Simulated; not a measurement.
# O2F4, a composed functional: a self-consistent calculation at fixed positions

Program: an electronic-structure code (development build), plane waves with its own PAW datasets. The cell is a known structure type with other elements put in, then strained and with its atoms displaced. It was generated, and needn't be a real material.

## Input

Lengths are in Å, energies in eV and positions fractional. Keys for the starting density, mixing and convergence are left out.

```yaml
crystal:
  lattice:
    - [4.851415, -0.125776, 0.005987]
    - [-0.125776, 4.58621, -0.079651]
    - [0.003712, -0.049392, 2.970688]
  atoms:
    - { symbol: O, position: [0.011182, 0.015945, 0.974607] }
    - { symbol: O, position: [0.474604, 0.479785, 0.523633] }
    - { symbol: F, position: [0.726334, 0.674675, 0.960746] }
    - { symbol: F, position: [0.812129, 0.219641, 0.495427] }
    - { symbol: F, position: [0.316759, 0.279845, 0.000669] }
    - { symbol: F, position: [0.179827, 0.826778, 0.471981] }
kpoints:
  mp_grid: { grid: [4, 4, 6], shift: [0.0, 0.5, 0.5] }
magnetization:
  spin_polarized: false
scf:
  occupations: { method: fermi_dirac }
  lower_state_search: "off"
hamiltonian:
  pseudopotentials: { kind: paw }
  xc: { exchange: rpbe, correlation: lda }
basis:
  ecutwfc: 420
```

## Result

- Free energy: -4411.3246 eV per cell, -735.2208 eV per atom (its zero depends on the PAW datasets)
- Energy extrapolated to zero smearing: -4411.2607 eV per cell
- Valence electrons: 40
- k-points at the start of the run: 48
- Spin: not polarised

Electrons near each atom are the smooth valence density's integral over a sphere (radii in Å: O 0.95, F 0.96). The spheres may overlap, only waves up to 11 Å⁻¹ are summed, and the values aren't ionic charges.

| Atom | Electrons |
|---|---|
| O 1 | 5.04 |
| O 2 | 5.05 |
| F 3 | 6.42 |
| F 4 | 6.41 |
| F 5 | 6.44 |
| F 6 | 6.43 |

Long-wave Fourier components of the smooth valence density, as its integral over the cell times exp(-iG·r), in electrons:

| h k l | d, Å | Re | Im |
|---|---|---|---|
| 1 0 0 | 4.846 | 1.62 | -0.46 |
| 0 1 0 | 4.580 | 0.05 | -2.23 |
| 1 -1 0 | 3.421 | 11.4 | -4.18 |
| 1 1 0 | 3.243 | 10.2 | -0.93 |
| 0 0 1 | 2.969 | -0.18 | 1.44 |
| 1 0 1 | 2.533 | -1.02 | -0.10 |
| 0 1 -1 | 2.531 | 1.34 | 0.95 |
| 1 0 -1 | 2.531 | 2.33 | 0.92 |
| 0 1 1 | 2.454 | 0.64 | -0.82 |
| 2 0 0 | 2.423 | -7.03 | 2.38 |
| 0 2 0 | 2.290 | -6.92 | 0.17 |
| 1 -1 1 | 2.272 | 14.4 | 1.25 |
| 1 1 -1 | 2.216 | -15.9 | 0.41 |
| 1 -1 -1 | 2.214 | 14.6 | -3.78 |

This state isn't known to be the ground state.
